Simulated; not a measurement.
# Hg6Se6, PBE: a self-consistent calculation at fixed positions

Program: an electronic-structure code (development build), plane waves with its own PAW datasets. The cell is a slab in vacuum. It was generated, and needn't be a real material.

## Input

Lengths are in Å, energies in eV and positions fractional. Keys for the starting density, mixing and convergence are left out.

```yaml
crystal:
  lattice:
    - [4.222496, 0.0, 0.0]
    - [2.143392, 3.756161, 0.0]
    - [0.0, 0.0, 35.43332039]
  atoms:
    - { symbol: Hg, position: [0.098068, 0.136768, 0.2398872] }
    - { symbol: Hg, position: [0.436881, 0.457329, 0.33947694] }
    - { symbol: Hg, position: [0.788494, 0.785173, 0.43916093] }
    - { symbol: Hg, position: [0.092107, 0.127062, 0.53745937] }
    - { symbol: Hg, position: [0.493082, 0.418753, 0.63748011] }
    - { symbol: Hg, position: [0.77329, 0.754084, 0.73983325] }
    - { symbol: Se, position: [0.478988, 0.466893, 0.2626431] }
    - { symbol: Se, position: [0.772204, 0.804714, 0.36253789] }
    - { symbol: Se, position: [0.139599, 0.127777, 0.46223216] }
    - { symbol: Se, position: [0.477697, 0.434851, 0.56203012] }
    - { symbol: Se, position: [0.784135, 0.788755, 0.66101148] }
    - { symbol: Se, position: [0.118248, 0.124962, 0.7601128] }
kpoints:
  mp_grid: { grid: [5, 5, 1], shift: [0.0, 0.0, 0.0] }
magnetization:
  spin_polarized: false
scf:
  occupations: { method: fermi_dirac }
  lower_state_search: "off"
hamiltonian:
  pseudopotentials: { kind: paw }
  xc: pbe
efield:
  axis: 3
  dipole_correction: true
basis:
  ecutwfc: 420
```

## Result

- Free energy: -115695.7877 eV per cell, -9641.3156 eV per atom (its zero depends on the PAW datasets)
- Energy extrapolated to zero smearing: -115695.7253 eV per cell
- Valence electrons: 216
- k-points at the start of the run: 13
- Spin: not polarised

Electrons near each atom are the smooth valence density's integral over a sphere (radii in Å: Hg 1.40, Se 1.40). The spheres may overlap, only waves up to 11 Å⁻¹ are summed, and the values aren't ionic charges.

| Atom | Electrons |
|---|---|
| Hg 1 | 18.63 |
| Hg 2 | 18.66 |
| Hg 3 | 18.65 |
| Hg 4 | 18.66 |
| Hg 5 | 18.66 |
| Hg 6 | 18.65 |
| Se 7 | 15.09 |
| Se 8 | 15.07 |
| Se 9 | 15.09 |
| Se 10 | 15.10 |
| Se 11 | 15.05 |
| Se 12 | 15.03 |

Long-wave Fourier components of the smooth valence density, as its integral over the cell times exp(-iG·r), in electrons:

| h k l | d, Å | Re | Im |
|---|---|---|---|
| 0 0 1 | 35.433 | -111 | -0.76 |
| 0 0 2 | 17.717 | -34.2 | 0.05 |
| 0 0 3 | 11.811 | 24.6 | 0.33 |
| 0 0 4 | 8.858 | 32.8 | 0.06 |
| 0 0 5 | 7.087 | -0.39 | 0.19 |
| 0 0 6 | 5.906 | -29.6 | 0.36 |
| 0 0 7 | 5.062 | -19.6 | -2.18 |
| 0 0 8 | 4.429 | 28.6 | 0.84 |
| 0 0 9 | 3.937 | 62.9 | 4.26 |
| 0 1 0 | 3.756 | -2.44 | -5.14 |
| 0 1 1 | 3.735 | -8.13 | 8.99 |
| 0 1 -1 | 3.735 | 13.8 | -7.16 |
| 1 1 0 | 3.694 | -0.01 | -5.94 |
| 0 1 2 | 3.675 | -5.69 | 1.71 |

This state isn't known to be the ground state.
